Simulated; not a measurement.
# Al4As4, PBEsol: a self-consistent calculation at fixed positions

Program: an electronic-structure code (development build), plane waves with its own PAW datasets. The cell is strained, with displaced atoms. It was generated, and needn't be a real material.

## Input

Lengths are in Å, energies in eV and positions fractional. Keys for the starting density, mixing and convergence are left out.

```yaml
crystal:
  lattice:
    - [-2.841428, -0.035588, 2.786355]
    - [2.777942, -5.668502, 2.794045]
    - [2.958572, 5.777956, 2.832322]
  atoms:
    - { symbol: Al, position: [0.081899, 0.985624, 0.973459] }
    - { symbol: Al, position: [0.985081, 0.491448, 0.495289] }
    - { symbol: Al, position: [0.464082, 0.975117, 0.514629] }
    - { symbol: Al, position: [0.481088, 0.49908, 0.003728] }
    - { symbol: As, position: [0.003062, 0.137424, 0.374791] }
    - { symbol: As, position: [0.02055, 0.615827, 0.877553] }
    - { symbol: As, position: [0.431379, 0.164049, 0.895756] }
    - { symbol: As, position: [0.468342, 0.638422, 0.3788] }
kpoints:
  mp_grid: { grid: [5, 3, 3], shift: [0.5, 0.0, 0.5] }
magnetization:
  spin_polarized: false
scf:
  occupations: { method: fermi_dirac }
  lower_state_search: "off"
hamiltonian:
  pseudopotentials: { kind: paw }
  xc: pbesol
basis:
  ecutwfc: 420
```

## Result

- Free energy: -21350.9868 eV per cell, -2668.8733 eV per atom (its zero depends on the PAW datasets)
- Energy extrapolated to zero smearing: -21350.9853 eV per cell
- Valence electrons: 72
- k-points at the start of the run: 23
- Spin: not polarised

Electrons near each atom are the smooth valence density's integral over a sphere (radii in Å: Al 1.40, As 1.40). The spheres may overlap, only waves up to 11 Å⁻¹ are summed, and the values aren't ionic charges.

| Atom | Electrons |
|---|---|
| Al 1 | 2.35 |
| Al 2 | 2.22 |
| Al 3 | 2.21 |
| Al 4 | 2.46 |
| As 5 | 14.20 |
| As 6 | 14.32 |
| As 7 | 14.51 |
| As 8 | 14.40 |

Long-wave Fourier components of the smooth valence density, as its integral over the cell times exp(-iG·r), in electrons:

| h k l | d, Å | Re | Im |
|---|---|---|---|
| 0 0 1 | 6.658 | 1.06 | -0.90 |
| 0 1 0 | 6.492 | -3.07 | -2.27 |
| 0 1 -1 | 5.721 | -2.20 | -0.49 |
| 0 1 1 | 4.016 | -0.83 | -4.93 |
| 1 0 0 | 3.978 | 1.08 | -9.88 |
| 0 1 -2 | 3.482 | -1.01 | 0.92 |
| 1 0 -1 | 3.455 | -2.45 | -4.53 |
| 0 2 -1 | 3.410 | 1.03 | -0.56 |
| 1 -1 0 | 3.401 | 2.19 | 0.34 |
| 1 1 0 | 3.384 | -0.77 | -1.36 |
| 1 0 1 | 3.377 | 2.05 | -2.09 |
| 0 0 2 | 3.329 | 6.38 | 43.0 |
| 1 1 -1 | 3.293 | -0.75 | 42.4 |
| 0 2 0 | 3.246 | -4.81 | -40.7 |

This state isn't known to be the ground state.
